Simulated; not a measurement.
# Mo2Rb2F8, r2SCAN: a self-consistent calculation at fixed positions

Program: an electronic-structure code (development build), plane waves with its own PAW datasets. The cell is a known structure type with other elements put in, at an estimated volume. It was generated, and needn't be a real material.

## Input

Lengths are in Å, energies in eV and positions fractional. Keys for the starting density, mixing and convergence are left out.

```yaml
crystal:
  lattice:
    - [0.0, 5.97429251, 0.0]
    - [5.97429251, 0.0, 0.0]
    - [2.98714626, 2.98714626, -5.4373361]
  atoms:
    - { symbol: Mo, position: [0.5, 0.0, 0.0] }
    - { symbol: Mo, position: [0.0, 0.5, 0.0] }
    - { symbol: Rb, position: [0.25, 0.25, 0.5] }
    - { symbol: Rb, position: [0.75, 0.75, 0.5] }
    - { symbol: F, position: [0.7667, 0.2667, 0.7668] }
    - { symbol: F, position: [0.2667, 0.4665, 0.7668] }
    - { symbol: F, position: [0.4665, 0.9665, 0.7668] }
    - { symbol: F, position: [0.9665, 0.7667, 0.7668] }
    - { symbol: F, position: [0.7333, 0.5335, 0.2332] }
    - { symbol: F, position: [0.2333, 0.7333, 0.2332] }
    - { symbol: F, position: [0.0335, 0.2333, 0.2332] }
    - { symbol: F, position: [0.5335, 0.0335, 0.2332] }
kpoints:
  mp_grid: { grid: [4, 4, 4], shift: [0.0, 0.0, 0.5] }
magnetization:
  spin_polarized: false
scf:
  occupations: { method: fermi_dirac }
  lower_state_search: "off"
hamiltonian:
  pseudopotentials: { kind: paw }
  xc: r2scan
basis:
  ecutwfc: 500
```

## Result

- Free energy: -22971.6902 eV per cell, -1914.3075 eV per atom (its zero depends on the PAW datasets)
- Energy extrapolated to zero smearing: -22971.4695 eV per cell
- Valence electrons: 102
- k-points at the start of the run: 11
- Spin: not polarised

Electrons near each atom are the smooth valence density's integral over a sphere (radii in Å: Mo 1.40, Rb 1.40, F 0.96). The spheres may overlap, only waves up to 11 Å⁻¹ are summed, and the values aren't ionic charges.

| Atom | Electrons |
|---|---|
| Mo 1 | 14.15 |
| Mo 2 | 14.15 |
| Rb 3 | 7.52 |
| Rb 4 | 7.52 |
| F 5 | 6.84 |
| F 6 | 6.84 |
| F 7 | 6.84 |
| F 8 | 6.84 |
| F 9 | 6.84 |
| F 10 | 6.84 |
| F 11 | 6.84 |
| F 12 | 6.84 |

Long-wave Fourier components of the smooth valence density, as its integral over the cell times exp(-iG·r), in electrons:

| h k l | d, Å | Re | Im |
|---|---|---|---|
| 0 0 1 | 5.437 | 14.4 | 0.00 |
| 1 -1 0 | 4.224 | -25.1 | 0.00 |
| 1 1 1 | 4.224 | -25.1 | 0.00 |
| 1 1 0 | 3.336 | -27.9 | 0.00 |
| 1 -1 1 | 3.336 | -27.9 | 0.00 |
| 1 -1 -1 | 3.336 | -27.9 | 0.00 |
| 1 1 2 | 3.336 | -27.9 | 0.00 |
| 0 2 1 | 2.987 | 9.64 | 0.00 |
| 2 0 1 | 2.987 | 9.64 | 0.00 |
| 0 0 2 | 2.719 | -19.1 | 0.00 |
| 0 2 0 | 2.618 | 4.74 | 0.00 |
| 2 0 0 | 2.618 | 4.74 | 0.00 |
| 0 2 2 | 2.618 | 4.74 | 0.00 |
| 2 0 2 | 2.618 | 4.74 | 0.00 |

This state isn't known to be the ground state.
